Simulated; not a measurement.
# Be2CN3Hg3, PBE: a self-consistent calculation at fixed positions

Program: an electronic-structure code (development build), plane waves with its own PAW datasets. The cell is a stack of two films. It was generated, and needn't be a real material.

## Input

Lengths are in Å, energies in eV and positions fractional. Keys for the starting density, mixing and convergence are left out.

```yaml
crystal:
  lattice:
    - [3.086136, 0.015565, 0.000501]
    - [0.743797, -2.956445, 0.017331]
    - [0.002177, -0.080069, 13.905423]
  atoms:
    - { symbol: Be, position: [0.028397, 0.715502, 0.114832] }
    - { symbol: Be, position: [0.400555, 0.048899, 0.04264] }
    - { symbol: C, position: [0.678358, 0.412821, 0.085288] }
    - { symbol: "N", position: [0.315032, 0.846346, 0.390996] }
    - { symbol: "N", position: [0.345953, 0.809742, 0.657937] }
    - { symbol: "N", position: [0.343172, 0.812655, 0.912793] }
    - { symbol: Hg, position: [0.807646, 0.338777, 0.256387] }
    - { symbol: Hg, position: [0.781253, 0.361609, 0.52443] }
    - { symbol: Hg, position: [0.852998, 0.317861, 0.78525] }
kpoints:
  mp_grid: { grid: [6, 6, 2], shift: [0.0, 0.5, 0.0] }
magnetization:
  spin_polarized: false
scf:
  occupations: { method: gaussian, width: 0.0121 }
  lower_state_search: "off"
hamiltonian:
  pseudopotentials: { kind: paw }
  xc: pbe
basis:
  ecutwfc: 420
```

## Result

- Free energy: -43014.5468 eV per cell, -4779.3941 eV per atom (its zero depends on the PAW datasets)
- Energy extrapolated to zero smearing: -43014.5464 eV per cell
- Valence electrons: 83
- k-points at the start of the run: 36
- Spin: not polarised

Electrons near each atom are the smooth valence density's integral over a sphere (radii in Å: Be 1.31, C 1.06, N 1.02, Hg 1.40). The spheres may overlap, only waves up to 11 Å⁻¹ are summed, and the values aren't ionic charges.

| Atom | Electrons |
|---|---|
| Be 1 | 2.71 |
| Be 2 | 2.61 |
| C 3 | 3.87 |
| N 4 | 4.27 |
| N 5 | 4.28 |
| N 6 | 4.31 |
| Hg 7 | 18.55 |
| Hg 8 | 18.37 |
| Hg 9 | 18.37 |

Long-wave Fourier components of the smooth valence density, as its integral over the cell times exp(-iG·r), in electrons:

| h k l | d, Å | Re | Im |
|---|---|---|---|
| 0 0 1 | 13.905 | -11.5 | 2.37 |
| 0 0 2 | 6.952 | -12.6 | 2.66 |
| 0 0 3 | 4.635 | -16.5 | 6.58 |
| 0 0 4 | 3.476 | 23.9 | -17.0 |
| 1 0 0 | 2.997 | 8.43 | 27.2 |
| 0 1 0 | 2.960 | -17.0 | -23.2 |
| 1 0 -1 | 2.931 | -4.13 | -9.09 |
| 1 0 1 | 2.928 | 1.43 | -5.29 |
| 0 1 1 | 2.902 | 3.71 | 6.95 |
| 0 1 -1 | 2.888 | 5.27 | 3.40 |
| 0 0 5 | 2.781 | -3.23 | -0.31 |
| 1 0 -2 | 2.754 | -12.1 | -10.4 |
| 1 0 2 | 2.749 | -6.35 | -6.08 |
| 0 1 2 | 2.735 | 2.73 | 13.8 |

This state isn't known to be the ground state.
